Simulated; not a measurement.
# Zr4Br4, a composed functional: a self-consistent calculation at fixed positions

Program: an electronic-structure code (development build), plane waves with its own PAW datasets. The cell is strained, with displaced atoms. It was generated, and needn't be a real material.

## Input

Lengths are in Å, energies in eV and positions fractional. Keys for the starting density, mixing and convergence are left out.

```yaml
crystal:
  lattice:
    - [5.411932, 3.095295, -0.018275]
    - [-1.812528, 3.110105, -0.015948]
    - [-1.811361, 0.988188, 9.564081]
  atoms:
    - { symbol: Zr, position: [0.113228, 0.671178, 0.628366] }
    - { symbol: Zr, position: [0.626459, 0.206533, 0.64999] }
    - { symbol: Zr, position: [0.396157, 0.816877, 0.376843] }
    - { symbol: Zr, position: [0.913937, 0.32344, 0.357851] }
    - { symbol: Br, position: [0.18848, 0.398263, 0.189876] }
    - { symbol: Br, position: [0.675525, 0.888458, 0.180291] }
    - { symbol: Br, position: [0.308023, 0.086059, 0.803486] }
    - { symbol: Br, position: [0.787391, 0.572368, 0.822917] }
kpoints:
  mp_grid: { grid: [3, 5, 2], shift: [0.5, 0.5, 0.0] }
magnetization:
  spin_polarized: false
scf:
  occupations: { method: cold, width: 0.0322 }
  lower_state_search: "off"
hamiltonian:
  pseudopotentials: { kind: paw }
  xc: { exchange: rpbe, correlation: pbe }
basis:
  ecutwfc: 420
```

## Result

- Free energy: -27926.8613 eV per cell, -3490.8577 eV per atom (its zero depends on the PAW datasets)
- Energy extrapolated to zero smearing: -27926.8614 eV per cell
- Valence electrons: 76
- k-points at the start of the run: 16
- Spin: not polarised

Electrons near each atom are the smooth valence density's integral over a sphere (radii in Å: Zr 1.40, Br 1.40). The spheres may overlap, only waves up to 11 Å⁻¹ are summed, and the values aren't ionic charges.

| Atom | Electrons |
|---|---|
| Zr 1 | 9.92 |
| Zr 2 | 10.02 |
| Zr 3 | 9.89 |
| Zr 4 | 9.94 |
| Br 5 | 6.28 |
| Br 6 | 6.19 |
| Br 7 | 6.28 |
| Br 8 | 6.28 |

Long-wave Fourier components of the smooth valence density, as its integral over the cell times exp(-iG·r), in electrons:

| h k l | d, Å | Re | Im |
|---|---|---|---|
| 0 0 1 | 9.569 | -19.1 | 0.62 |
| 1 0 0 | 6.194 | 0.05 | -0.28 |
| 1 0 -1 | 5.492 | 0.30 | 3.85 |
| 1 0 1 | 4.949 | -2.43 | 0.55 |
| 0 0 2 | 4.784 | -17.8 | -0.01 |
| 1 0 -2 | 4.014 | 0.07 | -1.37 |
| 1 0 2 | 3.594 | 0.90 | -1.47 |
| 0 1 0 | 3.543 | -2.01 | -0.60 |
| 0 1 1 | 3.532 | 1.87 | -0.86 |
| 0 0 3 | 3.189 | 8.76 | -1.46 |
| 0 1 -1 | 3.147 | -0.18 | -0.38 |
| 0 1 2 | 3.123 | -0.14 | 3.91 |
| 1 -1 -1 | 3.108 | -4.15 | 0.07 |
| 2 0 0 | 3.097 | -3.53 | -2.11 |

This state isn't known to be the ground state.
